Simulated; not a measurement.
# Mg4Se4, revPBE: a self-consistent calculation at fixed positions

Program: an electronic-structure code (development build), plane waves with its own PAW datasets. The cell is a known structure type with other elements put in, at an estimated volume, with no exact symmetry. It was generated, and needn't be a real material.

## Input

Lengths are in Å, energies in eV and positions fractional. Keys for the starting density, mixing and convergence are left out.

```yaml
crystal:
  lattice:
    - [-2.74762713, 5.45026391, 2.75829906]
    - [2.61762469, -2.70840147, 5.3531337]
    - [2.73721184, 2.74153737, -0.04322613]
  atoms:
    - { symbol: Mg, position: [0.974984, 0.992527, 0.020849] }
    - { symbol: Mg, position: [0.968491, 0.49442, 0.513175] }
    - { symbol: Mg, position: [0.507284, 0.757381, 0.739596] }
    - { symbol: Mg, position: [0.547242, 0.273104, 0.170366] }
    - { symbol: Se, position: [0.21114, 0.357897, 0.857333] }
    - { symbol: Se, position: [0.203391, 0.867998, 0.370028] }
    - { symbol: Se, position: [0.75183, 0.1504, 0.601179] }
    - { symbol: Se, position: [0.75118, 0.639411, 0.155676] }
kpoints:
  mp_grid: { grid: [3, 3, 5], shift: [0.5, 0.5, 0.0] }
magnetization:
  spin_polarized: false
scf:
  occupations: { method: fermi_dirac }
  lower_state_search: "off"
hamiltonian:
  pseudopotentials: { kind: paw }
  xc: revpbe
basis:
  ecutwfc: 420
```

## Result

- Free energy: -29605.2336 eV per cell, -3700.6542 eV per atom (its zero depends on the PAW datasets)
- Energy extrapolated to zero smearing: -29605.2336 eV per cell
- Valence electrons: 104
- k-points at the start of the run: 23
- Spin: not polarised

Electrons near each atom are the smooth valence density's integral over a sphere (radii in Å: Mg 1.40, Se 1.40). The spheres may overlap, only waves up to 11 Å⁻¹ are summed, and the values aren't ionic charges.

| Atom | Electrons |
|---|---|
| Mg 1 | 9.10 |
| Mg 2 | 9.11 |
| Mg 3 | 8.78 |
| Mg 4 | 8.95 |
| Se 5 | 15.14 |
| Se 6 | 15.17 |
| Se 7 | 15.33 |
| Se 8 | 15.31 |

Long-wave Fourier components of the smooth valence density, as its integral over the cell times exp(-iG·r), in electrons:

| h k l | d, Å | Re | Im |
|---|---|---|---|
| 0 1 0 | 6.454 | -1.00 | -1.06 |
| 1 0 0 | 6.339 | 8.22 | 6.99 |
| 1 -1 0 | 4.950 | -0.49 | -1.92 |
| 1 1 0 | 4.190 | 3.25 | -1.88 |
| 0 0 1 | 3.716 | -0.67 | -1.74 |
| 1 0 1 | 3.692 | 1.66 | -3.54 |
| 1 -1 1 | 3.304 | -3.41 | -2.82 |
| 0 1 1 | 3.261 | 7.27 | -3.77 |
| 0 2 0 | 3.227 | -8.80 | 4.39 |
| 0 1 -1 | 3.182 | -17.7 | -0.85 |
| 2 0 0 | 3.170 | -15.5 | -11.0 |
| 1 1 1 | 3.115 | -14.0 | -3.79 |
| 1 -2 0 | 3.090 | -15.2 | -6.35 |
| 2 -1 0 | 3.051 | 2.95 | -3.45 |

This state isn't known to be the ground state.
